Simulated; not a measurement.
# B2Cd2As4, a composed functional: a self-consistent calculation at fixed positions

Program: an electronic-structure code (development build), plane waves with its own PAW datasets. The cell is a known structure type with other elements put in, then strained and with its atoms displaced. It was generated, and needn't be a real material.

## Input

Lengths are in Å, energies in eV and positions fractional. Keys for the starting density, mixing and convergence are left out.

```yaml
crystal:
  lattice:
    - [0.011648, 5.392244, 0.054983]
    - [5.686952, 0.011648, 0.114814]
    - [2.741599, 2.65037, -5.051423]
  atoms:
    - { symbol: B, position: [0.500219, 0.493768, 0.010301] }
    - { symbol: B, position: [0.251717, 0.741386, 0.500423] }
    - { symbol: Cd, position: [0.002508, 0.997591, 0.995308] }
    - { symbol: Cd, position: [0.752725, 0.253126, 0.505318] }
    - { symbol: As, position: [0.381275, 0.411174, 0.745326] }
    - { symbol: As, position: [0.582258, 0.117667, 0.251927] }
    - { symbol: As, position: [0.867727, 0.847425, 0.754419] }
    - { symbol: As, position: [0.159495, 0.6312, 0.252042] }
kpoints:
  mp_grid: { grid: [3, 2, 2], shift: [0, 0, 0] }
magnetization:
  spin_polarized: false
scf:
  occupations: { method: gaussian, width: 0.0116 }
hamiltonian:
  pseudopotentials: { kind: paw }
  xc: { preset: r2scan0, exx: 0.294 }
basis:
  ecutwfc: 500
```

## Result

The hybrid ran on the mesh above. Its free energy and density were then corrected to a 4×4×4 mesh, by adding the change that an r2SCAN run showed between the two meshes.

- Free energy: -36299.9666 eV per cell, -4537.4958 eV per atom (its zero depends on the PAW datasets)
- Valence electrons: 106
- k-points at the start of the run: 8
- Spin: not polarised

Electrons near each atom are the smooth valence density's integral over a sphere (radii in Å: B 1.15, Cd 1.40, As 1.40). The spheres may overlap, only waves up to 11 Å⁻¹ are summed, and the values aren't ionic charges.

| Atom | Electrons |
|---|---|
| B 1 | 2.51 |
| B 2 | 2.55 |
| Cd 3 | 19.15 |
| Cd 4 | 19.12 |
| As 5 | 14.25 |
| As 6 | 14.19 |
| As 7 | 14.24 |
| As 8 | 14.29 |

Long-wave Fourier components of the smooth valence density, as its integral over the cell times exp(-iG·r), in electrons:

| h k l | d, Å | Re | Im |
|---|---|---|---|
| 0 0 1 | 5.132 | -0.34 | 0.94 |
| 0 1 0 | 5.061 | 11.7 | -10.2 |
| 0 1 1 | 4.888 | 13.4 | 11.8 |
| 1 0 0 | 4.813 | 10.0 | 10.8 |
| 1 0 1 | 4.734 | 9.25 | -10.3 |
| 1 1 1 | 3.918 | -0.36 | 2.31 |
| 1 -1 0 | 3.904 | 0.16 | -0.28 |
| 1 1 0 | 3.181 | 30.7 | 39.8 |
| 1 -1 1 | 3.128 | 29.6 | 39.8 |
| 1 -1 -1 | 3.087 | 31.4 | -40.8 |
| 1 1 2 | 3.052 | 29.5 | -40.2 |
| 0 1 -1 | 2.986 | 14.8 | 15.5 |
| 1 0 -1 | 2.916 | 16.7 | -14.9 |
| 0 1 2 | 2.880 | 12.0 | -13.4 |

This state isn't known to be the ground state.
